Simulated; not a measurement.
# Sn2RbCu2, a composed functional: a self-consistent calculation at fixed positions

Program: an electronic-structure code (development build), plane waves with its own PAW datasets. The cell is a known structure type with other elements put in, at an estimated volume. It was generated, and needn't be a real material.

## Input

Lengths are in Å, energies in eV and positions fractional. Keys for the starting density, mixing and convergence are left out.

```yaml
crystal:
  lattice:
    - [0.0, 4.579353, 0.0]
    - [4.579353, 0.0, 0.0]
    - [2.289677, 2.289677, -5.716427]
  atoms:
    - { symbol: Sn, position: [0.382, 0.382, 0.236] }
    - { symbol: Sn, position: [0.618, 0.618, 0.764] }
    - { symbol: Rb, position: [0.0, 0.0, 0.0] }
    - { symbol: Cu, position: [0.75, 0.25, 0.5] }
    - { symbol: Cu, position: [0.25, 0.75, 0.5] }
kpoints:
  mp_grid: { grid: [4, 4, 3], shift: [0.5, 0.5, 0.5] }
magnetization:
  spin_polarized: false
scf:
  occupations: { method: cold, width: 0.0116 }
  lower_state_search: "off"
hamiltonian:
  pseudopotentials: { kind: paw }
  xc: { exchange: r2scan, correlation: pbe }
basis:
  ecutwfc: 500
```

## Result

- Free energy: -28614.6167 eV per cell, -5722.9233 eV per atom (its zero depends on the PAW datasets)
- Energy extrapolated to zero smearing: -28614.6168 eV per cell
- Valence electrons: 75
- k-points at the start of the run: 16
- Spin: not polarised

Electrons near each atom are the smooth valence density's integral over a sphere (radii in Å: Sn 1.40, Rb 1.40, Cu 1.40). The spheres may overlap, only waves up to 11 Å⁻¹ are summed, and the values aren't ionic charges.

| Atom | Electrons |
|---|---|
| Sn 1 | 12.33 |
| Sn 2 | 12.33 |
| Rb 3 | 7.58 |
| Cu 4 | 18.33 |
| Cu 5 | 18.33 |

Long-wave Fourier components of the smooth valence density, as its integral over the cell times exp(-iG·r), in electrons:

| h k l | d, Å | Re | Im |
|---|---|---|---|
| 0 0 1 | 5.716 | -26.0 | 0.00 |
| 0 1 0 | 4.251 | -9.43 | 0.00 |
| 0 1 1 | 4.251 | -9.43 | 0.00 |
| 1 0 0 | 4.251 | -9.43 | 0.00 |
| 1 0 1 | 4.251 | -9.43 | 0.00 |
| 1 1 1 | 3.238 | -8.22 | 0.00 |
| 1 -1 0 | 3.238 | -8.23 | 0.00 |
| 0 1 2 | 2.929 | 13.7 | 0.00 |
| 0 1 -1 | 2.929 | 13.7 | 0.00 |
| 1 0 2 | 2.929 | 13.7 | 0.00 |
| 1 0 -1 | 2.929 | 13.7 | 0.00 |
| 0 0 2 | 2.858 | 17.0 | 0.00 |
| 1 1 0 | 2.817 | 33.5 | 0.00 |
| 1 1 2 | 2.817 | 33.5 | 0.00 |

This state isn't known to be the ground state.
